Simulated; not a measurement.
# Br4Zn8N4, r2SCAN: a self-consistent calculation at fixed positions

Program: an electronic-structure code (development build), plane waves with its own PAW datasets. The cell is a known structure type with other elements put in, at an estimated volume, with no exact symmetry. It was generated, and needn't be a real material.

## Input

Lengths are in Å, energies in eV and positions fractional. Keys for the starting density, mixing and convergence are left out.

```yaml
crystal:
  lattice:
    - [6.32828937, -0.03463227, -0.06339042]
    - [-0.04258104, 7.65164383, -0.16510408]
    - [-0.06208641, -0.13152232, 6.16558848]
  atoms:
    - { symbol: Br, position: [0.450764, 0.391047, 0.387141] }
    - { symbol: Br, position: [0.580322, 0.628794, 0.861097] }
    - { symbol: Br, position: [0.082671, 0.876719, 0.891398] }
    - { symbol: Br, position: [0.91707, 0.091145, 0.370082] }
    - { symbol: Zn, position: [0.624163, 0.691698, 0.353286] }
    - { symbol: Zn, position: [0.354166, 0.33665, 0.832452] }
    - { symbol: Zn, position: [0.865776, 0.166978, 0.856721] }
    - { symbol: Zn, position: [0.143874, 0.815804, 0.358069] }
    - { symbol: Zn, position: [0.504488, 0.945203, 0.652065] }
    - { symbol: Zn, position: [0.517995, 0.020886, 0.176937] }
    - { symbol: Zn, position: [0.011831, 0.446123, 0.167279] }
    - { symbol: Zn, position: [0.968521, 0.548131, 0.689445] }
    - { symbol: "N", position: [0.434223, 0.873211, 0.372472] }
    - { symbol: "N", position: [0.558689, 0.135732, 0.890087] }
    - { symbol: "N", position: [0.044256, 0.379068, 0.883002] }
    - { symbol: "N", position: [0.930465, 0.629641, 0.381129] }
kpoints:
  mp_grid: { grid: [3, 3, 3], shift: [0.5, 0.5, 0.5] }
magnetization:
  spin_polarized: false
scf:
  occupations: { method: fermi_dirac, width: 0.1154 }
  lower_state_search: "off"
hamiltonian:
  pseudopotentials: { kind: paw }
  xc: r2scan
basis:
  ecutwfc: 500
```

## Result

- Free energy: -39322.7944 eV per cell, -2457.6747 eV per atom (its zero depends on the PAW datasets)
- Energy extrapolated to zero smearing: -39322.7944 eV per cell
- Valence electrons: 144
- k-points at the start of the run: 14
- Spin: not polarised

Electrons near each atom are the smooth valence density's integral over a sphere (radii in Å: Br 1.40, Zn 1.40, N 1.02). The spheres may overlap, only waves up to 11 Å⁻¹ are summed, and the values aren't ionic charges.

| Atom | Electrons |
|---|---|
| Br 1 | 6.11 |
| Br 2 | 6.11 |
| Br 3 | 6.10 |
| Br 4 | 6.14 |
| Zn 5 | 11.63 |
| Zn 6 | 11.24 |
| Zn 7 | 11.43 |
| Zn 8 | 11.60 |
| Zn 9 | 11.57 |
| Zn 10 | 11.68 |
| Zn 11 | 11.63 |
| Zn 12 | 11.53 |
| N 13 | 5.18 |
| N 14 | 4.79 |
| N 15 | 4.99 |
| N 16 | 4.84 |

Long-wave Fourier components of the smooth valence density, as its integral over the cell times exp(-iG·r), in electrons:

| h k l | d, Å | Re | Im |
|---|---|---|---|
| 0 1 0 | 7.646 | 0.94 | 4.84 |
| 1 0 0 | 6.327 | -0.97 | 3.02 |
| 0 0 1 | 6.160 | -1.09 | 0.29 |
| 1 -1 0 | 4.903 | -25.1 | 4.88 |
| 0 1 -1 | 4.901 | -20.6 | -22.7 |
| 1 1 0 | 4.847 | -24.7 | -1.66 |
| 0 1 1 | 4.699 | 17.7 | -30.8 |
| 1 0 -1 | 4.460 | 5.97 | -1.77 |
| 1 0 1 | 4.369 | 4.26 | 1.66 |
| 1 1 -1 | 3.891 | 8.05 | 7.48 |
| 1 -1 1 | 3.858 | -5.91 | 11.9 |
| 0 2 0 | 3.823 | 10.6 | 5.24 |
| 1 -1 -1 | 3.814 | 2.92 | 5.46 |
| 1 1 1 | 3.732 | -8.18 | 6.30 |

This state isn't known to be the ground state.
